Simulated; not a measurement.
# Sr2ZnN2, r2SCAN: a self-consistent calculation at fixed positions

Program: an electronic-structure code (development build), plane waves with its own PAW datasets. The cell is strained, with displaced atoms. It was generated, and needn't be a real material.

## Input

Lengths are in Å, energies in eV and positions fractional. Keys for the starting density, mixing and convergence are left out.

```yaml
crystal:
  lattice:
    - [0.062367, 3.833038, -0.028646]
    - [3.783306, 0.062367, 0.068725]
    - [1.807591, 1.99574, -6.635642]
  atoms:
    - { symbol: Sr, position: [0.333348, 0.332241, 0.307058] }
    - { symbol: Sr, position: [0.664667, 0.647904, 0.691589] }
    - { symbol: Zn, position: [0.998086, 0.016047, 0.99933] }
    - { symbol: "N", position: [0.150552, 0.129633, 0.720314] }
    - { symbol: "N", position: [0.85697, 0.8467, 0.286857] }
kpoints:
  mp_grid: { grid: [5, 5, 3], shift: [0.0, 0.0, 0.0] }
magnetization:
  spin_polarized: false
scf:
  occupations: { method: fermi_dirac, width: 0.0152 }
  lower_state_search: "off"
hamiltonian:
  pseudopotentials: { kind: paw }
  xc: r2scan
basis:
  ecutwfc: 500
```

## Result

- Free energy: -11208.9276 eV per cell, -2241.7855 eV per atom (its zero depends on the PAW datasets)
- Energy extrapolated to zero smearing: -11208.9276 eV per cell
- Valence electrons: 42
- k-points at the start of the run: 38
- Spin: not polarised

Electrons near each atom are the smooth valence density's integral over a sphere (radii in Å: Sr 1.40, Zn 1.40, N 1.02). The spheres may overlap, only waves up to 11 Å⁻¹ are summed, and the values aren't ionic charges.

| Atom | Electrons |
|---|---|
| Sr 1 | 8.09 |
| Sr 2 | 8.07 |
| Zn 3 | 11.83 |
| N 4 | 4.77 |
| N 5 | 4.74 |

Long-wave Fourier components of the smooth valence density, as the integral over the cell of the density times exp(-iG·r), in electrons:

| h k l | d, Å | Re | Im |
|---|---|---|---|
| 0 0 1 | 6.652 | 3.08 | 0.06 |
| 1 0 1 | 3.697 | 7.50 | -0.18 |
| 0 1 0 | 3.671 | 8.16 | -0.94 |
| 1 0 0 | 3.666 | 8.47 | -0.04 |
| 0 1 1 | 3.602 | 7.66 | -1.07 |
| 0 0 2 | 3.326 | -6.32 | 0.34 |
| 0 1 -1 | 2.929 | 11.0 | -0.95 |
| 1 0 2 | 2.922 | 10.9 | 0.71 |
| 1 0 -1 | 2.877 | 10.9 | 0.09 |
| 0 1 2 | 2.827 | 10.6 | -0.33 |
| 1 1 1 | 2.736 | 22.5 | 0.09 |
| 1 -1 0 | 2.647 | 21.7 | -0.16 |
| 1 1 0 | 2.544 | 2.79 | -0.98 |
| 1 1 2 | 2.518 | 4.50 | -0.75 |

This state isn't known to be the ground state.
